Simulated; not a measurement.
# Cu2Sb2Sr, r2SCANh: a self-consistent calculation at fixed positions

Program: an electronic-structure code (development build), plane waves with its own PAW datasets. The cell is a known structure type with other elements put in, at an estimated volume. It was generated, and needn't be a real material.

## Input

Lengths are in Å, energies in eV and positions fractional. Keys for the starting density, mixing and convergence are left out.

```yaml
crystal:
  lattice:
    - [2.0108617, 3.48291347, 0.0]
    - [-2.0108617, 3.48291347, 0.0]
    - [0.0, -2.32194265, 8.52304025]
  atoms:
    - { symbol: Cu, position: [0.0, 0.0, 0.0], spin: 1.0 }
    - { symbol: Cu, position: [0.5831, 0.5831, 0.7493], spin: -1.0 }
    - { symbol: Sb, position: [0.3848, 0.3848, 0.1544], spin: 0.0 }
    - { symbol: Sb, position: [0.2, 0.2, 0.6], spin: 0.0 }
    - { symbol: Sr, position: [0.7918, 0.7918, 0.3754], spin: 0.0 }
kpoints:
  mp_grid: { grid: [5, 5, 2], shift: [0, 0, 0] }
magnetization:
  spin_polarized: true
scf:
  occupations: { method: fermi_dirac, width: 0.0394 }
hamiltonian:
  pseudopotentials: { kind: paw }
  xc: r2scanh
basis:
  ecutwfc: 500
```

## Result

- Free energy: -29812.8716 eV per cell, -5962.5743 eV per atom (its zero depends on the PAW datasets)
- Energy extrapolated to zero smearing: -29812.8698 eV per cell
- Valence electrons: 78
- k-points at the start of the run: 18
- Spin: collinear, with every site's spin moment under 0.01 μB

Electrons near each atom are the smooth valence density's integral over a sphere (radii in Å: Cu 1.40, Sb 1.40, Sr 1.40). The spheres may overlap, only waves up to 11 Å⁻¹ are summed, and the values aren't ionic charges.

| Atom | Electrons |
|---|---|
| Cu 1 | 18.24 |
| Cu 2 | 18.28 |
| Sb 3 | 13.28 |
| Sb 4 | 13.27 |
| Sr 5 | 8.19 |

Long-wave Fourier components of the smooth valence density, as its integral over the cell times exp(-iG·r), in electrons:

| h k l | d, Å | Re | Im |
|---|---|---|---|
| 0 0 1 | 8.523 | 8.56 | 8.77 |
| 0 0 2 | 4.261 | -0.56 | -15.0 |
| 1 1 -1 | 3.451 | -0.93 | 3.17 |
| 0 1 0 | 3.451 | -0.93 | -3.16 |
| 1 0 0 | 3.451 | -0.93 | -3.16 |
| 1 1 0 | 3.360 | 11.7 | -6.65 |
| 0 1 -1 | 3.360 | 11.7 | 6.64 |
| 1 0 -1 | 3.360 | 11.7 | 6.64 |
| 0 1 1 | 3.058 | 3.83 | -6.11 |
| 1 0 1 | 3.058 | 3.83 | -6.11 |
| 1 1 -2 | 3.058 | 3.83 | 6.11 |
| 1 1 1 | 2.879 | 47.0 | 12.3 |
| 0 1 -2 | 2.879 | 47.0 | -12.3 |
| 1 0 -2 | 2.879 | 47.0 | -12.3 |

This state isn't known to be the ground state.
